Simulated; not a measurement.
# Co3TbGa2B, r2SCAN: a self-consistent calculation at fixed positions

Program: an electronic-structure code (development build), plane waves with its own PAW datasets. The cell is a crystal's, with a point defect. It was generated, and needn't be a real material.

## Input

Lengths are in Å, energies in eV and positions fractional. Keys for the starting density, mixing and convergence are left out.

```yaml
crystal:
  lattice:
    - [4.435504, 7.81889, -0.028558]
    - [-4.465827, 7.836397, 0.006574]
    - [-0.016197, -0.005852, 4.122363]
  atoms:
    - { symbol: Co, position: [0.515649, 0.494223, 0.503332] }
    - { symbol: Co, position: [0.50617, 0.984261, 0.471568] }
    - { symbol: Co, position: [0.012849, 0.490079, 0.495358] }
    - { symbol: Tb, position: [0.992411, 0.99269, 0.022282] }
    - { symbol: Ga, position: [0.350727, 0.342121, 0.025659] }
    - { symbol: Ga, position: [0.666117, 0.660516, 0.00674] }
    - { symbol: B, position: [0.136459, 0.683807, 0.490529] }
kpoints:
  mp_grid: { grid: [3, 3, 5], shift: [0.5, 0.5, 0.5] }
magnetization:
  spin_polarized: false
scf:
  occupations: { method: fermi_dirac }
  lower_state_search: standard
hamiltonian:
  pseudopotentials: { kind: paw }
  xc: r2scan
basis:
  ecutwfc: 500
```

## Result

- Free energy: -33063.2423 eV per cell, -4723.3203 eV per atom (its zero depends on the PAW datasets)
- Energy extrapolated to zero smearing: -33062.7703 eV per cell
- Valence electrons: 99
- k-points at the start of the run: 23
- Spin: not polarised

Electrons near each atom are the smooth valence density's integral over a sphere (radii in Å: Co 1.39, Tb 1.40, Ga 1.40, B 1.15). The spheres may overlap, only waves up to 11 Å⁻¹ are summed, and the values aren't ionic charges.

| Atom | Electrons |
|---|---|
| Co 1 | 15.82 |
| Co 2 | 15.78 |
| Co 3 | 15.83 |
| Tb 4 | 16.61 |
| Ga 5 | 11.47 |
| Ga 6 | 11.49 |
| B 7 | 2.03 |

Long-wave Fourier components of the smooth valence density, as its integral over the cell times exp(-iG·r), in electrons:

| h k l | d, Å | Re | Im |
|---|---|---|---|
| 1 1 0 | 7.828 | -7.88 | 3.03 |
| 0 1 0 | 7.751 | -13.4 | 3.46 |
| 1 0 0 | 7.725 | -10.6 | 0.37 |
| 1 2 0 | 4.510 | 19.0 | -0.64 |
| 2 1 0 | 4.494 | 23.1 | 4.37 |
| 1 -1 0 | 4.450 | 19.4 | 0.48 |
| 0 0 1 | 4.122 | -10.2 | -6.87 |
| 2 2 0 | 3.914 | 40.8 | 5.05 |
| 0 2 0 | 3.875 | 45.3 | 5.65 |
| 2 0 0 | 3.862 | 46.7 | -5.72 |
| 1 1 -1 | 3.652 | 16.3 | -0.60 |
| 1 0 -1 | 3.649 | 15.3 | 0.80 |
| 0 1 1 | 3.648 | 16.3 | -3.81 |
| 1 1 1 | 3.643 | 18.8 | 3.44 |

This state isn't known to be the ground state.
